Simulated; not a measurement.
# SbNaF6, r2SCAN: a self-consistent calculation at fixed positions

Program: an electronic-structure code (development build), plane waves with its own PAW datasets. The cell is a known structure type with other elements put in, at an estimated volume, with no exact symmetry. It was generated, and needn't be a real material.

## Input

Lengths are in Å, energies in eV and positions fractional. Keys for the starting density, mixing and convergence are left out.

```yaml
crystal:
  lattice:
    - [0.07294951, 4.21840625, 4.21437415]
    - [4.24663595, 0.03621761, 4.25110605]
    - [4.22604932, 4.23455152, 0.05680424]
  atoms:
    - { symbol: Sb, position: [0.009301, 0.997912, 0.990974] }
    - { symbol: Na, position: [0.507086, 0.497648, 0.498172] }
    - { symbol: F, position: [0.803702, 0.213963, 0.219496] }
    - { symbol: F, position: [0.219215, 0.787106, 0.233568] }
    - { symbol: F, position: [0.215436, 0.783808, 0.773333] }
    - { symbol: F, position: [0.768023, 0.216761, 0.797783] }
    - { symbol: F, position: [0.20909, 0.230762, 0.791443] }
    - { symbol: F, position: [0.753625, 0.784046, 0.240097] }
kpoints:
  mp_grid: { grid: [4, 4, 4], shift: [0.0, 0.0, 0.5] }
magnetization:
  spin_polarized: false
scf:
  occupations: { method: gaussian, width: 0.0295 }
  lower_state_search: "off"
hamiltonian:
  pseudopotentials: { kind: paw }
  xc: r2scan
basis:
  ecutwfc: 500
```

## Result

- Free energy: -12850.2135 eV per cell, -1606.2767 eV per atom (its zero depends on the PAW datasets)
- Energy extrapolated to zero smearing: -12850.2135 eV per cell
- Valence electrons: 66
- k-points at the start of the run: 32
- Spin: not polarised

Electrons near each atom are the smooth valence density's integral over a sphere (radii in Å: Sb 1.40, Na 1.40, F 0.96). The spheres may overlap, only waves up to 11 Å⁻¹ are summed, and the values aren't ionic charges.

| Atom | Electrons |
|---|---|
| Sb 1 | 14.61 |
| Na 2 | 8.27 |
| F 3 | 6.80 |
| F 4 | 6.77 |
| F 5 | 6.81 |
| F 6 | 6.81 |
| F 7 | 6.82 |
| F 8 | 6.75 |

Long-wave Fourier components of the smooth valence density, as its integral over the cell times exp(-iG·r), in electrons:

| h k l | d, Å | Re | Im |
|---|---|---|---|
| 1 1 1 | 4.918 | 8.75 | 0.01 |
| 0 1 0 | 4.862 | 11.5 | -0.08 |
| 0 0 1 | 4.831 | 10.5 | 0.03 |
| 1 0 0 | 4.806 | 10.9 | -0.16 |
| 1 0 1 | 4.208 | 31.2 | 0.18 |
| 1 1 0 | 4.204 | 31.0 | -1.86 |
| 0 1 1 | 4.199 | 31.2 | -2.65 |
| 1 2 1 | 3.004 | 5.33 | 0.31 |
| 1 1 2 | 2.991 | 5.32 | 0.98 |
| 2 1 1 | 2.981 | 4.95 | -2.42 |
| 0 1 -1 | 2.967 | 5.81 | -1.94 |
| 1 -1 0 | 2.954 | 6.18 | 0.89 |
| 1 0 -1 | 2.938 | 5.87 | -1.28 |
| 1 2 2 | 2.558 | -0.79 | 0.10 |

This state isn't known to be the ground state.
